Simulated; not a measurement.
# Pr2Se2, PBE: a self-consistent calculation at fixed positions

Program: an electronic-structure code (development build), plane waves with its own PAW datasets. The cell is a known structure type with other elements put in, at an estimated volume. It was generated, and needn't be a real material.

## Input

Lengths are in Å, energies in eV and positions fractional. Keys for the starting density, mixing and convergence are left out.

```yaml
crystal:
  lattice:
    - [3.106127, 3.106127, 6.212254]
    - [-3.106127, 3.106127, 0.0]
    - [3.106127, 3.106127, 0.0]
  atoms:
    - { symbol: Pr, position: [0.0, 0.0, 0.0], spin: 2.0 }
    - { symbol: Pr, position: [0.5, 0.5, 0.0], spin: 2.0 }
    - { symbol: Se, position: [0.0, 0.5, 0.5] }
    - { symbol: Se, position: [0.5, 0.0, 0.5] }
kpoints:
  mp_grid: { grid: [3, 4, 5], shift: [0.5, 0.0, 0.5] }
magnetization:
  spin_polarized: true
  magnetic_field: 28.18
scf:
  occupations: { method: methfessel_paxton, width: 0.0179 }
hamiltonian:
  pseudopotentials: { kind: paw }
  xc: pbe
basis:
  ecutwfc: 420
```

## Result

- Free energy: -24814.9419 eV per cell, -6203.7355 eV per atom (its zero depends on the PAW datasets)
- Energy extrapolated to zero smearing: -24814.9419 eV per cell
- Valence electrons: 58
- k-points at the start of the run: 31 (the crystal's symmetry wasn't imposed)
- Spin: collinear
- Total spin moment of the cell: about 5.2 μB

Electrons near each atom are the smooth valence density's integral over a sphere (radii in Å: Pr 1.40, Se 1.40). The spheres may overlap, only waves up to 11 Å⁻¹ are summed, and the values aren't ionic charges. The spin moments are the program's own, from other spheres that don't overlap.

| Atom | Electrons | Spin moment, μB |
|---|---|---|
| Pr 1 | 10.44 | 2.40 |
| Pr 2 | 10.44 | 2.40 |
| Se 3 | 15.10 | -0.04 |
| Se 4 | 15.10 | -0.04 |

Long-wave Fourier components of the smooth valence density, as its integral over the cell times exp(-iG·r), in electrons:

| h k l | d, Å | Re | Im |
|---|---|---|---|
| 2 0 1 | 3.587 | -10.2 | 0.00 |
| 0 0 1 | 3.587 | -10.2 | 0.00 |
| 1 1 0 | 3.587 | -10.2 | 0.00 |
| 1 -1 0 | 3.587 | -10.2 | 0.00 |
| 1 -1 1 | 3.106 | 34.2 | 0.00 |
| 1 1 1 | 3.106 | 34.2 | 0.00 |
| 2 0 0 | 3.106 | 34.2 | 0.00 |
| 1 1 -1 | 2.196 | 23.5 | 0.00 |
| 2 0 2 | 2.196 | 23.5 | 0.00 |
| 0 2 0 | 2.196 | 23.5 | 0.00 |
| 1 -1 -1 | 2.196 | 23.5 | 0.00 |
| 3 1 1 | 2.196 | 23.5 | 0.00 |
| 3 -1 1 | 2.196 | 23.5 | 0.00 |
| 1 -1 2 | 1.873 | -10.3 | 0.00 |

This state isn't known to be the ground state. An open f shell has many self-consistent states, and a run often ends in a higher one.
